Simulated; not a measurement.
# FeO3Ba, r2SCAN +U with spin-orbit coupling: a self-consistent calculation at fixed positions

Program: an electronic-structure code (development build), plane waves with its own PAW datasets. The cell is strained, with displaced atoms. It was generated, and needn't be a real material.

## Input

Lengths are in Å, energies in eV and positions fractional. Keys for the starting density, mixing and convergence are left out.

```yaml
crystal:
  lattice:
    - [4.072737, -0.029833, -0.083978]
    - [-0.029833, 3.825175, 0.047021]
    - [-0.083978, 0.047021, 4.02624]
  atoms:
    - { symbol: Fe, position: [0.498465, 0.501615, 0.497421], spin: 4, spin_axis: [0.99976, -0.00732, -0.02061] }
    - { symbol: O, position: [0.507266, 0.533685, 0.036107] }
    - { symbol: O, position: [0.995009, 0.497182, 0.504855] }
    - { symbol: O, position: [0.517496, 0.978946, 0.492583] }
    - { symbol: Ba, position: [0.991927, 0.000409, 0.012916] }
kpoints:
  mp_grid: { grid: [5, 5, 5], shift: [0.0, 0.0, 0.5] }
magnetization:
  noncollinear: true
  spin_orbit: true
scf:
  occupations: { method: fermi_dirac }
hamiltonian:
  pseudopotentials: { kind: paw_fr }
  xc: r2scan
  hubbard:
    projectors: all-electron-ortho-atomic
    sites: [{ species: Fe, l: d, u: 5.54, j: 0.89 }]
basis:
  ecutwfc: 500
```

## Result

- Free energy: -12141.7956 eV per cell, -2428.3591 eV per atom (its zero depends on the PAW datasets)
- Energy extrapolated to zero smearing: -12141.7720 eV per cell
- Valence electrons: 44
- k-points at the start of the run: 125
- Spin: spinor wavefunctions
- Total spin moment of the cell: about (4.1, 0.0, -0.1) μB

Electrons near each atom are the smooth valence density's integral over a sphere (radii in Å: Fe 1.40, O 0.95, Ba 1.40). The spheres may overlap, only waves up to 11 Å⁻¹ are summed, and the values aren't ionic charges. The spin moments are the program's own, under a smooth weight round each atom that overlaps its neighbours', so an atom can show some of a neighbour's spin and they needn't add up to the total.

| Atom | Electrons | Spin moment (x, y, z), μB |
|---|---|---|
| Fe 1 | 16.10 | 3.81, -0.03, -0.08 |
| O 2 | 5.69 | 0.28, 0.00, -0.01 |
| O 3 | 5.67 | 0.21, 0.00, 0.00 |
| O 4 | 5.73 | 0.42, 0.00, -0.01 |
| Ba 5 | 7.45 | 0.01, 0.00, 0.00 |

Eigenvalues of the Hubbard occupation matrices (spin and orbital together):

- Fe 1 3d: 0.12 0.13 0.13 0.25 0.28 0.91 0.94 1.00 1.00 1.00

Long-wave Fourier components of the smooth valence density, as its integral over the cell times exp(-iG·r), in electrons:

| h k l | d, Å | Re | Im |
|---|---|---|---|
| 1 0 0 | 4.070 | -12.5 | 1.12 |
| 0 0 1 | 4.023 | -12.7 | -1.91 |
| 0 1 0 | 3.824 | -12.4 | 1.78 |
| 1 0 -1 | 2.922 | 9.70 | -1.44 |
| 1 -1 0 | 2.807 | 9.38 | 2.08 |
| 0 1 1 | 2.805 | 9.78 | 0.83 |
| 1 0 1 | 2.804 | 9.45 | 1.09 |
| 1 1 0 | 2.767 | 9.05 | -1.27 |
| 0 1 -1 | 2.740 | 9.10 | -0.31 |
| 1 -1 -1 | 2.353 | 3.05 | 0.75 |
| 1 1 -1 | 2.292 | 3.18 | 0.49 |
| 1 1 1 | 2.268 | 2.69 | -1.56 |
| 1 -1 1 | 2.254 | 2.95 | -1.36 |
| 2 0 0 | 2.035 | 18.7 | -0.49 |

This state isn't known to be the ground state.
